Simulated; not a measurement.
# CaMgC2O6, a composed functional: a self-consistent calculation at fixed positions

Program: an electronic-structure code (development build), plane waves with its own PAW datasets. The cell is strained, with displaced atoms. It was generated, and needn't be a real material.

## Input

Lengths are in Å, energies in eV and positions fractional. Keys for the starting density, mixing and convergence are left out.

```yaml
crystal:
  lattice:
    - [4.857717, -0.023553, -0.105577]
    - [-2.449256, 4.397084, 0.023383]
    - [-2.552768, 1.435878, 5.343775]
  atoms:
    - { symbol: Ca, position: [0.021197, 0.002021, 0.04207] }
    - { symbol: Mg, position: [0.492159, 0.509484, 0.510042] }
    - { symbol: C, position: [0.778708, 0.219279, 0.3079] }
    - { symbol: C, position: [0.268759, 0.771894, 0.745816] }
    - { symbol: O, position: [0.017442, 0.289073, 0.227962] }
    - { symbol: O, position: [0.735308, 0.498631, 0.252371] }
    - { symbol: O, position: [0.516131, 0.943836, 0.282133] }
    - { symbol: O, position: [0.968419, 0.734589, 0.733594] }
    - { symbol: O, position: [0.297922, 0.52777, 0.750785] }
    - { symbol: O, position: [0.464994, 0.046159, 0.725687] }
kpoints:
  mp_grid: { grid: [3, 3, 2], shift: [0, 0, 0] }
magnetization:
  spin_polarized: false
scf:
  occupations: { method: methfessel_paxton, width: 0.1538 }
hamiltonian:
  pseudopotentials: { kind: paw }
  xc:
    exchange: pbe
    correlation: pbe
    exx: { coeff: 0.221, omega: 0.168 }
basis:
  ecutwfc: 420
```

## Result

The hybrid ran on the mesh above. Its free energy and density were then corrected to a 5×4×4 mesh, by adding the change that a PBE run showed between the two meshes.

- Free energy: -7651.6965 eV per cell, -765.1696 eV per atom (its zero depends on the PAW datasets)
- Valence electrons: 64
- k-points at the start of the run: 10
- Spin: not polarised

Electrons near each atom are the smooth valence density's integral over a sphere (radii in Å: Ca 1.40, Mg 1.40, C 1.06, O 0.95). The spheres may overlap, only waves up to 11 Å⁻¹ are summed, and the values aren't ionic charges.

| Atom | Electrons |
|---|---|
| Ca 1 | 8.48 |
| Mg 2 | 9.27 |
| C 3 | 5.27 |
| C 4 | 5.97 |
| O 5 | 6.01 |
| O 6 | 5.82 |
| O 7 | 5.92 |
| O 8 | 5.93 |
| O 9 | 5.99 |
| O 10 | 6.09 |

Long-wave Fourier components of the smooth valence density, as the integral over the cell of the density times exp(-iG·r), in electrons:

| h k l | d, Å | Re | Im |
|---|---|---|---|
| 0 0 1 | 5.297 | -3.94 | -1.15 |
| 0 1 0 | 4.242 | -2.39 | 1.81 |
| 1 -1 -1 | 4.152 | -4.15 | -0.62 |
| 1 0 0 | 4.042 | -2.86 | -1.22 |
| 0 1 1 | 3.816 | -0.30 | -2.52 |
| 1 0 -1 | 3.805 | 1.47 | 2.42 |
| 1 -1 0 | 3.709 | 1.48 | 0.48 |
| 0 1 -1 | 2.965 | 21.2 | 0.05 |
| 1 -1 -2 | 2.954 | 23.2 | 5.11 |
| 1 0 1 | 2.832 | 25.4 | -4.33 |
| 0 0 2 | 2.648 | -16.0 | -3.80 |
| 1 0 -2 | 2.597 | 0.90 | 3.32 |
| 0 1 2 | 2.556 | -0.67 | -2.01 |
| 1 -2 -1 | 2.515 | 2.81 | 1.62 |

This state isn't known to be the ground state.
